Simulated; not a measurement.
# ZnO4C4H4, a composed functional: a self-consistent calculation at fixed positions

Program: an electronic-structure code (development build), plane waves with its own PAW datasets. The cell is a slab in vacuum. It was generated, and needn't be a real material.

## Input

Lengths are in Å, energies in eV and positions fractional. Keys for the starting density, mixing and convergence are left out.

```yaml
crystal:
  lattice:
    - [6.933796, 0.0, 0.0]
    - [0.304045, -4.915309, 0.0]
    - [0.0, 0.0, 13.679492]
  atoms:
    - { symbol: Zn, position: [0.807127, 0.154538, 0.171617] }
    - { symbol: O, position: [0.704348, 0.234996, 0.036008] }
    - { symbol: O, position: [0.037312, 0.360664, 0.186422] }
    - { symbol: C, position: [0.400835, 0.565132, 0.165298] }
    - { symbol: C, position: [0.217957, 0.764376, 0.171102] }
    - { symbol: H, position: [0.507072, 0.672367, 0.140908] }
    - { symbol: H, position: [0.209323, 0.8719, 0.109329] }
    - { symbol: H, position: [0.37296, 0.406091, 0.110691] }
    - { symbol: H, position: [0.23063, 0.905929, 0.229948] }
    - { symbol: C, position: [0.455861, 0.43045, 0.261013] }
    - { symbol: C, position: [0.027197, 0.630372, 0.186097] }
    - { symbol: O, position: [0.600233, 0.254421, 0.265512] }
    - { symbol: O, position: [0.875041, 0.769526, 0.195757] }
kpoints:
  mp_grid: { grid: [3, 4, 1], shift: [0.5, 0.5, 0.0] }
magnetization:
  spin_polarized: false
scf:
  occupations: { method: cold, width: 0.0114 }
  lower_state_search: "off"
hamiltonian:
  pseudopotentials: { kind: paw }
  xc: { exchange: r2scan, correlation: pbe }
basis:
  ecutwfc: 500
```

## Result

- Free energy: -6662.2437 eV per cell, -512.4803 eV per atom (its zero depends on the PAW datasets)
- Energy extrapolated to zero smearing: -6662.2437 eV per cell
- Valence electrons: 56
- k-points at the start of the run: 6
- Spin: not polarised

Electrons near each atom are the smooth valence density's integral over a sphere (radii in Å: Zn 1.40, O 0.95, C 1.06, H 0.66). The spheres may overlap, only waves up to 11 Å⁻¹ are summed, and the values aren't ionic charges.

| Atom | Electrons |
|---|---|
| Zn 1 | 11.68 |
| O 2 | 5.34 |
| O 3 | 5.93 |
| C 4 | 4.73 |
| C 5 | 4.78 |
| H 6 | 1.00 |
| H 7 | 1.01 |
| H 8 | 0.83 |
| H 9 | 0.90 |
| C 10 | 4.39 |
| C 11 | 5.46 |
| O 12 | 5.87 |
| O 13 | 6.07 |

Long-wave Fourier components of the smooth valence density, as its integral over the cell times exp(-iG·r), in electrons:

| h k l | d, Å | Re | Im |
|---|---|---|---|
| 0 0 1 | 13.680 | 22.4 | -45.5 |
| 1 0 0 | 6.921 | 3.87 | 12.4 |
| 0 0 2 | 6.840 | -24.9 | -29.1 |
| 1 0 1 | 6.175 | 11.5 | 2.20 |
| 1 0 -1 | 6.175 | -4.18 | 11.1 |
| 0 1 0 | 4.915 | -4.17 | -11.3 |
| 1 0 2 | 4.865 | 0.88 | -10.2 |
| 1 0 -2 | 4.865 | -9.07 | 7.90 |
| 0 1 1 | 4.626 | -6.95 | -0.62 |
| 0 1 -1 | 4.626 | 6.71 | -8.95 |
| 0 0 3 | 4.560 | -23.8 | 10.4 |
| 1 1 0 | 4.130 | 18.1 | 13.4 |
| 0 1 2 | 3.991 | 2.29 | 1.13 |
| 0 1 -2 | 3.991 | 5.21 | -0.09 |

This state isn't known to be the ground state.
